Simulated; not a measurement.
# Tl2, a composed functional: a self-consistent calculation at fixed positions

Program: an electronic-structure code (development build), plane waves with its own PAW datasets. The cell is a known structure type with other elements put in, at an estimated volume. It was generated, and needn't be a real material.

## Input

Lengths are in Å, energies in eV and positions fractional. Keys for the starting density, mixing and convergence are left out.

```yaml
crystal:
  lattice:
    - [3.25261284, 2.94106372, 0.01564236]
    - [3.25916891, -2.94821607, 0.04649766]
    - [1.09115293, 0.01439749, -3.00066365]
  atoms:
    - { symbol: Tl, position: [0.247092, 0.290281, 0.813473] }
    - { symbol: Tl, position: [0.676119, 0.697905, 0.255976] }
kpoints:
  mp_grid: { grid: [4, 4, 6], shift: [0.0, 0.0, 0.0] }
magnetization:
  spin_polarized: false
scf:
  occupations: { method: fermi_dirac }
  lower_state_search: "off"
hamiltonian:
  pseudopotentials: { kind: paw }
  xc: { exchange: { slater: 0.8, rpbe: 0.2 }, correlation: pbe }
basis:
  ecutwfc: 420
```

## Result

- Free energy: -22264.5166 eV per cell, -11132.2583 eV per atom (its zero depends on the PAW datasets)
- Energy extrapolated to zero smearing: -22264.5040 eV per cell
- Valence electrons: 26
- k-points at the start of the run: 52
- Spin: not polarised

Electrons near each atom are the smooth valence density's integral over a sphere (radii in Å: Tl 1.40). The spheres may overlap, only waves up to 11 Å⁻¹ are summed, and the values aren't ionic charges.

| Atom | Electrons |
|---|---|
| Tl 1 | 11.29 |
| Tl 2 | 11.29 |

Long-wave Fourier components of the smooth valence density, as its integral over the cell times exp(-iG·r), in electrons:

| h k l | d, Å | Re | Im |
|---|---|---|---|
| 0 1 0 | 4.262 | -5.26 | -0.20 |
| 1 0 0 | 4.239 | -3.94 | -0.97 |
| 1 1 0 | 3.070 | -11.8 | -3.36 |
| 0 0 1 | 3.011 | 2.40 | -0.53 |
| 1 -1 0 | 2.945 | 13.1 | 2.72 |
| 1 0 1 | 2.786 | 11.6 | 0.27 |
| 0 1 1 | 2.768 | 11.0 | -2.00 |
| 1 1 1 | 2.632 | -7.51 | -0.45 |
| 0 1 -1 | 2.235 | -8.84 | -2.31 |
| 1 0 -1 | 2.219 | -8.13 | -4.02 |
| 0 2 0 | 2.131 | -7.09 | -0.53 |
| 2 0 0 | 2.119 | -6.73 | -3.53 |
| 1 -1 1 | 2.116 | 0.91 | -0.01 |
| 1 -1 -1 | 2.094 | 1.81 | 0.81 |

This state isn't known to be the ground state.
